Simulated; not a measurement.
# Si2Os2Lu, a composed functional: a self-consistent calculation at fixed positions

Program: an electronic-structure code (development build), plane waves with its own PAW datasets. The cell is a crystal's, with a point defect. It was generated, and needn't be a real material.

## Input

Lengths are in Å, energies in eV and positions fractional. Keys for the starting density, mixing and convergence are left out.

```yaml
crystal:
  lattice:
    - [0.027398, 4.224633, 0.013565]
    - [4.162456, 0.027398, -0.012911]
    - [2.109928, 2.110255, -4.779666]
  atoms:
    - { symbol: Si, position: [0.69959, 0.292723, 0.528976] }
    - { symbol: Os, position: [0.302489, 0.68447, 0.498065] }
    - { symbol: Lu, position: [0.933822, 0.980374, 0.996124] }
    - { symbol: Si, position: [0.380793, 0.384398, 0.238333] }
    - { symbol: Os, position: [0.62589, 0.620224, 0.736693] }
kpoints:
  mp_grid: { grid: [5, 5, 4], shift: [0.0, 0.5, 0.5] }
magnetization:
  spin_polarized: false
scf:
  occupations: { method: fermi_dirac, width: 0.031 }
  lower_state_search: "off"
hamiltonian:
  pseudopotentials: { kind: paw }
  xc: { exchange: r2scan, correlation: pbesol }
basis:
  ecutwfc: 500
```

## Result

- Free energy: -38857.8389 eV per cell, -7771.5678 eV per atom (its zero depends on the PAW datasets)
- Energy extrapolated to zero smearing: -38857.8337 eV per cell
- Valence electrons: 65
- k-points at the start of the run: 50
- Spin: not polarised

Electrons near each atom are the smooth valence density's integral over a sphere (radii in Å: Si 1.40, Os 1.40, Lu 1.40). The spheres may overlap, only waves up to 11 Å⁻¹ are summed, and the values aren't ionic charges.

| Atom | Electrons |
|---|---|
| Si 1 | 4.44 |
| Os 2 | 15.60 |
| Lu 3 | 22.88 |
| Si 4 | 4.05 |
| Os 5 | 15.71 |

Long-wave Fourier components of the smooth valence density, as its integral over the cell times exp(-iG·r), in electrons:

| h k l | d, Å | Re | Im |
|---|---|---|---|
| 0 0 1 | 4.780 | 5.09 | 11.0 |
| 1 0 0 | 3.873 | 4.13 | 5.80 |
| 1 0 1 | 3.854 | 12.6 | 9.96 |
| 0 1 1 | 3.825 | 16.4 | -13.2 |
| 0 1 0 | 3.807 | 4.62 | 17.3 |
| 1 1 1 | 2.984 | 14.4 | 9.45 |
| 1 -1 0 | 2.946 | 18.8 | 10.2 |
| 1 0 -1 | 2.552 | 23.3 | 16.7 |
| 0 1 2 | 2.538 | 18.2 | 5.27 |
| 1 0 2 | 2.536 | 18.1 | -3.56 |
| 1 1 0 | 2.532 | 21.5 | 1.66 |
| 1 1 2 | 2.531 | 19.3 | 15.9 |
| 0 1 -1 | 2.522 | 24.0 | -0.22 |
| 1 -1 -1 | 2.518 | 19.5 | -7.43 |

This state isn't known to be the ground state.
